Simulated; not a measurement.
# SiSb, r2SCAN: a self-consistent calculation at fixed positions

Program: an electronic-structure code (development build), plane waves with its own PAW datasets. The cell is a known structure type with other elements put in, at an estimated volume. It was generated, and needn't be a real material.

## Input

Lengths are in Å, energies in eV and positions fractional. Keys for the starting density, mixing and convergence are left out.

```yaml
crystal:
  lattice:
    - [3.490973, 0.0, 0.0]
    - [0.0, 3.490973, 0.0]
    - [0.0, 0.0, 3.490973]
  atoms:
    - { symbol: Si, position: [0.0, 0.0, 0.0] }
    - { symbol: Sb, position: [0.5, 0.5, 0.5] }
kpoints:
  mp_grid: { grid: [5, 5, 5], shift: [0.5, 0.5, 0.5] }
magnetization:
  spin_polarized: false
scf:
  occupations: { method: fermi_dirac, width: 0.0602 }
  lower_state_search: "off"
hamiltonian:
  pseudopotentials: { kind: paw }
  xc: r2scan
basis:
  ecutwfc: 500
```

## Result

- Free energy: -7136.8007 eV per cell, -3568.4003 eV per atom (its zero depends on the PAW datasets)
- Energy extrapolated to zero smearing: -7136.7956 eV per cell
- Valence electrons: 19
- k-points at the start of the run: 10
- Spin: not polarised

Electrons near each atom are the smooth valence density's integral over a sphere (radii in Å: Si 1.40, Sb 1.40). The spheres may overlap, only waves up to 11 Å⁻¹ are summed, and the values aren't ionic charges.

| Atom | Electrons |
|---|---|
| Si 1 | 2.97 |
| Sb 2 | 13.02 |

Long-wave Fourier components of the smooth valence density, as its integral over the cell times exp(-iG·r), in electrons:

| h k l | d, Å | Re | Im |
|---|---|---|---|
| 0 0 1 | 3.491 | -8.42 | 0.00 |
| 0 1 0 | 3.491 | -8.42 | 0.00 |
| 1 0 0 | 3.491 | -8.42 | 0.00 |
| 0 1 1 | 2.469 | 7.81 | 0.00 |
| 0 1 -1 | 2.469 | 7.81 | 0.00 |
| 1 0 1 | 2.469 | 7.81 | 0.00 |
| 1 0 -1 | 2.469 | 7.81 | 0.00 |
| 1 1 0 | 2.469 | 7.81 | 0.00 |
| 1 -1 0 | 2.469 | 7.81 | 0.00 |
| 1 1 1 | 2.015 | -5.91 | 0.00 |
| 1 1 -1 | 2.015 | -5.91 | 0.00 |
| 1 -1 1 | 2.015 | -5.91 | 0.00 |
| 1 -1 -1 | 2.015 | -5.91 | 0.00 |
| 0 0 2 | 1.746 | 4.73 | 0.00 |

This state isn't known to be the ground state.
